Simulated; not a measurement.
# Ca4Co4O12, PBE +U: a self-consistent calculation at fixed positions

Program: an electronic-structure code (development build), plane waves with its own PAW datasets. The cell is a known structure type with other elements put in, at an estimated volume. It was generated, and needn't be a real material.

## Input

Lengths are in Å, energies in eV and positions fractional. Keys for the starting density, mixing and convergence are left out.

```yaml
crystal:
  lattice:
    - [5.36324616, 5.36324616, 0.0]
    - [-5.36324616, 5.36324616, 0.0]
    - [2.68162358, 2.68162358, -3.7957472]
  atoms:
    - { symbol: Ca, position: [0.0, 0.75, 0.5] }
    - { symbol: Ca, position: [0.5, 0.25, 0.5] }
    - { symbol: Ca, position: [0.0, 0.25, 0.5] }
    - { symbol: Ca, position: [0.5, 0.75, 0.5] }
    - { symbol: Co, position: [0.0, 0.0, 0.0], spin: 3.0 }
    - { symbol: Co, position: [0.5, 0.5, 0.0], spin: 3.0 }
    - { symbol: Co, position: [0.0, 0.5, 0.0], spin: 3.0 }
    - { symbol: Co, position: [0.5, 0.0, 0.0], spin: 3.0 }
    - { symbol: O, position: [0.25, 0.0, 0.5] }
    - { symbol: O, position: [0.75, 0.5, 0.5] }
    - { symbol: O, position: [0.25, 0.5, 0.5] }
    - { symbol: O, position: [0.75, 0.0, 0.5] }
    - { symbol: O, position: [0.4784, 0.25, 0.0] }
    - { symbol: O, position: [0.9784, 0.75, 0.0] }
    - { symbol: O, position: [0.25, 0.9784, 0.0] }
    - { symbol: O, position: [0.75, 0.4784, 0.0] }
    - { symbol: O, position: [0.0216, 0.25, 0.0] }
    - { symbol: O, position: [0.5216, 0.75, 0.0] }
    - { symbol: O, position: [0.25, 0.5216, 0.0] }
    - { symbol: O, position: [0.75, 0.0216, 0.0] }
kpoints:
  mp_grid: { grid: [4, 3, 5], shift: [0.0, 0.5, 0.0] }
magnetization:
  spin_polarized: true
scf:
  occupations: { method: cold, width: 0.1235 }
hamiltonian:
  pseudopotentials: { kind: paw }
  xc: pbe
  hubbard:
    projectors: all-electron-ortho-atomic
    sites: [{ species: Co, l: d, u_eff: 5.77 }]
basis:
  ecutwfc: 420
```

## Result

- Free energy: -34571.1238 eV per cell, -1728.5562 eV per atom (its zero depends on the PAW datasets)
- Energy extrapolated to zero smearing: -34571.1275 eV per cell
- Valence electrons: 180
- k-points at the start of the run: 22
- Spin: collinear
- Total spin moment of the cell: about 4.0 μB

Electrons near each atom are the smooth valence density's integral over a sphere (radii in Å: Ca 1.40, Co 1.39, O 0.95). The spheres may overlap, only waves up to 11 Å⁻¹ are summed, and the values aren't ionic charges. The spin moments are the program's own, from other spheres that don't overlap.

| Atom | Electrons | Spin moment, μB |
|---|---|---|
| Ca 1 | 8.42 | 0.01 |
| Ca 2 | 8.42 | 0.01 |
| Ca 3 | 8.42 | 0.01 |
| Ca 4 | 8.42 | 0.01 |
| Co 5 | 17.78 | 1.88 |
| Co 6 | 17.78 | 1.88 |
| Co 7 | 17.78 | 1.88 |
| Co 8 | 17.78 | 1.88 |
| O 9 | 5.64 | -0.31 |
| O 10 | 5.64 | -0.31 |
| O 11 | 5.64 | -0.31 |
| O 12 | 5.64 | -0.31 |
| O 13 | 5.63 | -0.34 |
| O 14 | 5.63 | -0.34 |
| O 15 | 5.63 | -0.33 |
| O 16 | 5.63 | -0.33 |
| O 17 | 5.63 | -0.34 |
| O 18 | 5.63 | -0.34 |
| O 19 | 5.63 | -0.33 |
| O 20 | 5.63 | -0.33 |

Long-wave Fourier components of the smooth valence density, as its integral over the cell times exp(-iG·r), in electrons:

| h k l | d, Å | Re | Im |
|---|---|---|---|
| 1 1 0 | 4.380 | -0.03 | 0.00 |
| 1 -1 0 | 4.380 | 0.03 | 0.00 |
| 0 0 1 | 3.796 | 48.1 | 0.00 |
| 0 2 0 | 3.792 | 47.3 | 0.00 |
| 2 0 1 | 3.792 | 47.3 | 0.00 |
| 0 2 -1 | 2.683 | 49.7 | 0.00 |
| 2 0 0 | 2.683 | 49.8 | 0.00 |
| 0 2 1 | 2.683 | 49.7 | 0.00 |
| 2 0 2 | 2.683 | 49.6 | 0.00 |
| 2 2 1 | 2.682 | 51.5 | 0.00 |
| 2 -2 1 | 2.682 | 51.5 | 0.00 |
| 1 1 -1 | 2.289 | -0.08 | 0.00 |
| 1 -1 -1 | 2.289 | 0.08 | 0.00 |
| 1 1 2 | 2.289 | 0.07 | 0.00 |

This state isn't known to be the ground state.
